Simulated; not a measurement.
# Tm2Ta4, PBE +U: a self-consistent calculation at fixed positions

Program: an electronic-structure code (development build), plane waves with its own PAW datasets. The cell is a known structure type with other elements put in, at an estimated volume. It was generated, and needn't be a real material.

## Input

Lengths are in Å, energies in eV and positions fractional. Keys for the starting density, mixing and convergence are left out.

```yaml
crystal:
  lattice:
    - [0.0, 3.70475124, 3.70475124]
    - [3.70475124, 0.0, 3.70475124]
    - [3.70475124, 3.70475124, 0.0]
  atoms:
    - { symbol: Tm, position: [0.0, 0.0, 0.0] }
    - { symbol: Tm, position: [0.25, 0.25, 0.25] }
    - { symbol: Ta, position: [0.625, 0.625, 0.625] }
    - { symbol: Ta, position: [0.125, 0.625, 0.625] }
    - { symbol: Ta, position: [0.625, 0.625, 0.125] }
    - { symbol: Ta, position: [0.625, 0.125, 0.625] }
kpoints:
  mp_grid: { grid: [4, 4, 4], shift: [0.0, 0.0, 0.0] }
magnetization:
  spin_polarized: true
scf:
  occupations: { method: fermi_dirac }
hamiltonian:
  pseudopotentials: { kind: paw }
  xc: pbe
  hubbard:
    projectors: all-electron-ortho-atomic
    sites: [{ species: Tm, l: f, u_eff: 6.95 }]
basis:
  ecutwfc: 420
```

## Result

- Free energy: -65544.4491 eV per cell, -10924.0748 eV per atom (its zero depends on the PAW datasets)
- Energy extrapolated to zero smearing: -65544.2971 eV per cell
- Valence electrons: 98
- k-points at the start of the run: 36 (the crystal's symmetry wasn't imposed)
- Spin: collinear
- Total spin moment of the cell: about 4.5 μB

Electrons near each atom are the smooth valence density's integral over a sphere (radii in Å: Tm 1.40, Ta 1.40). The spheres may overlap, only waves up to 11 Å⁻¹ are summed, and the values aren't ionic charges. The spin moments are the program's own, from other spheres that don't overlap.

| Atom | Electrons | Spin moment, μB |
|---|---|---|
| Tm 1 | 21.17 | 2.07 |
| Tm 2 | 21.17 | 2.07 |
| Ta 3 | 11.99 | 0.02 |
| Ta 4 | 11.99 | 0.02 |
| Ta 5 | 11.99 | 0.02 |
| Ta 6 | 11.99 | 0.02 |

Long-wave Fourier components of the smooth valence density, as its integral over the cell times exp(-iG·r), in electrons:

| h k l | d, Å | Re | Im |
|---|---|---|---|
| 0 0 1 | 4.278 | 5.58 | -5.58 |
| 0 1 0 | 4.278 | 5.58 | -5.58 |
| 1 0 0 | 4.278 | 5.58 | -5.58 |
| 1 1 1 | 4.278 | 5.58 | 5.58 |
| 0 1 -1 | 2.620 | 28.6 | 0.00 |
| 1 0 -1 | 2.620 | 28.6 | 0.00 |
| 1 1 2 | 2.620 | 28.6 | 0.00 |
| 1 2 1 | 2.620 | 28.6 | 0.00 |
| 1 -1 0 | 2.620 | 28.6 | 0.00 |
| 2 1 1 | 2.620 | 28.6 | 0.00 |
| 0 1 2 | 2.234 | 18.6 | 18.6 |
| 0 2 1 | 2.234 | 18.6 | 18.6 |
| 1 0 2 | 2.234 | 18.6 | 18.6 |
| 1 1 -1 | 2.234 | 18.7 | -18.7 |

This state isn't known to be the ground state. An open f shell has many self-consistent states, and a run often ends in a higher one.
